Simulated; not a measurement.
# Sn2Ta8, PBE: a self-consistent calculation at fixed positions

Program: an electronic-structure code (development build), plane waves with its own PAW datasets. The system is an isolated atom, molecule or cluster in a periodic box.

## Input

Lengths are in Å, energies in eV and positions fractional. Keys for the starting density, mixing and convergence are left out.

```yaml
crystal:
  lattice:
    - [19.163486, 0.0, 0.0]
    - [0.0, 19.163486, 0.0]
    - [0.0, 0.0, 19.163486]
  atoms:
    - { symbol: Sn, position: [0.5, 0.5, 0.5] }
    - { symbol: Ta, position: [0.460010397, 0.569166008, 0.616896355] }
    - { symbol: Ta, position: [0.580461009, 0.5, 0.61878178] }
    - { symbol: Ta, position: [0.580461009, 0.5, 0.38121822] }
    - { symbol: Ta, position: [0.460010397, 0.430833992, 0.383103645] }
    - { symbol: Ta, position: [0.700911621, 0.569166008, 0.383103645] }
    - { symbol: Ta, position: [0.339559784, 0.361667984, 0.38121822] }
    - { symbol: Ta, position: [0.700911621, 0.430833992, 0.616896355] }
    - { symbol: Ta, position: [0.339559784, 0.638332016, 0.61878178] }
    - { symbol: Sn, position: [0.420020793, 0.638332016, 0.5] }
kpoints:
  mp_grid: { grid: [1, 1, 1], shift: [0.0, 0.0, 0.0] }
magnetization:
  spin_polarized: false
scf:
  occupations: { method: gaussian, width: 0.0768 }
  lower_state_search: "off"
hamiltonian:
  pseudopotentials: { kind: paw }
  xc: pbe
basis:
  ecutwfc: 420
```

## Result

- Free energy: -91462.1563 eV per cell, -9146.2156 eV per atom (its zero depends on the PAW datasets)
- Energy extrapolated to zero smearing: -91462.0747 eV per cell
- Valence electrons: 132
- k-points at the start of the run: 1
- Spin: not polarised

Electrons near each atom are the smooth valence density's integral over a sphere (radii in Å: Sn 1.40, Ta 1.40). The spheres may overlap, only waves up to 11 Å⁻¹ are summed, and the values aren't ionic charges.

| Atom | Electrons |
|---|---|
| Sn 1 | 12.53 |
| Ta 2 | 11.19 |
| Ta 3 | 11.06 |
| Ta 4 | 11.05 |
| Ta 5 | 11.07 |
| Ta 6 | 10.83 |
| Ta 7 | 10.84 |
| Ta 8 | 10.82 |
| Ta 9 | 10.96 |
| Sn 10 | 12.27 |

Long-wave Fourier components of the smooth valence density, as its integral over the cell times exp(-iG·r), in electrons:

| h k l | d, Å | Re | Im |
|---|---|---|---|
| 0 0 1 | 19.163 | -103 | -0.04 |
| 0 1 0 | 19.163 | -111 | 10.5 |
| 1 0 0 | 19.163 | -94.4 | 2.13 |
| 0 1 1 | 13.551 | 73.2 | -10.4 |
| 0 1 -1 | 13.551 | 99.0 | -10.4 |
| 1 0 1 | 13.551 | 74.9 | 0.09 |
| 1 0 -1 | 13.551 | 75.0 | 0.09 |
| 1 1 0 | 13.551 | 85.6 | -19.3 |
| 1 -1 0 | 13.551 | 75.6 | -1.06 |
| 1 1 1 | 11.064 | -57.5 | 34.1 |
| 1 1 -1 | 11.064 | -80.2 | -3.52 |
| 1 -1 1 | 11.064 | -70.2 | -21.4 |
| 1 -1 -1 | 11.064 | -47.6 | 16.2 |
| 0 0 2 | 9.582 | 35.1 | 0.02 |

This state isn't known to be the ground state.
